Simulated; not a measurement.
# SrFeO2, r2SCAN: a self-consistent calculation at fixed positions

Program: an electronic-structure code (development build), plane waves with its own PAW datasets. The cell is strained, with displaced atoms. It was generated, and needn't be a real material.

## Input

Lengths are in Å, energies in eV and positions fractional. Keys for the starting density, mixing and convergence are left out.

```yaml
crystal:
  lattice:
    - [3.946246, 0.009574, 0.004911]
    - [0.009574, 3.949145, 0.010347]
    - [0.004276, 0.009008, 3.425656]
  atoms:
    - { symbol: Sr, position: [0.491366, 0.505505, 0.525151] }
    - { symbol: Fe, position: [0.024133, 0.997909, 0.970219] }
    - { symbol: O, position: [0.522243, 0.919313, 0.966956] }
    - { symbol: O, position: [0.966873, 0.465583, 0.068511] }
kpoints:
  mp_grid: { grid: [5, 5, 5], shift: [0.5, 0.5, 0.0] }
magnetization:
  spin_polarized: true
scf:
  occupations: { method: fermi_dirac }
hamiltonian:
  pseudopotentials: { kind: paw }
  xc: r2scan
basis:
  ecutwfc: 500
```

## Result

- Free energy: -9181.1163 eV per cell, -2295.2791 eV per atom (its zero depends on the PAW datasets)
- Energy extrapolated to zero smearing: -9181.1111 eV per cell
- Valence electrons: 38
- k-points at the start of the run: 63
- Spin: collinear
- Total spin moment of the cell: about 4.0 μB

Electrons near each atom are the smooth valence density's integral over a sphere (radii in Å: Sr 1.40, Fe 1.40, O 0.95). The spheres may overlap, only waves up to 11 Å⁻¹ are summed, and the values aren't ionic charges. The spin moments are the program's own, from other spheres that don't overlap.

| Atom | Electrons | Spin moment, μB |
|---|---|---|
| Sr 1 | 8.24 | 0.00 |
| Fe 2 | 15.75 | 3.26 |
| O 3 | 5.76 | 0.17 |
| O 4 | 5.74 | 0.19 |

Long-wave Fourier components of the smooth valence density, as the integral over the cell of the density times exp(-iG·r), in electrons:

| h k l | d, Å | Re | Im |
|---|---|---|---|
| 0 1 0 | 3.949 | 6.12 | 1.77 |
| 1 0 0 | 3.946 | 6.45 | -0.47 |
| 0 0 1 | 3.426 | 15.7 | 2.04 |
| 1 1 0 | 2.798 | 7.07 | -4.81 |
| 1 -1 0 | 2.785 | 7.17 | 1.26 |
| 0 1 1 | 2.594 | 12.9 | 4.88 |
| 1 0 1 | 2.590 | 14.0 | -1.22 |
| 1 0 -1 | 2.584 | 12.8 | 1.21 |
| 0 1 -1 | 2.581 | 14.5 | -2.57 |
| 1 1 1 | 2.173 | 0.03 | -1.04 |
| 1 -1 -1 | 2.163 | 0.47 | -2.61 |
| 1 1 -1 | 2.161 | 0.23 | -6.48 |
| 1 -1 1 | 2.159 | 0.10 | 3.26 |
| 0 2 0 | 1.974 | 15.0 | 3.88 |

This state isn't known to be the ground state.
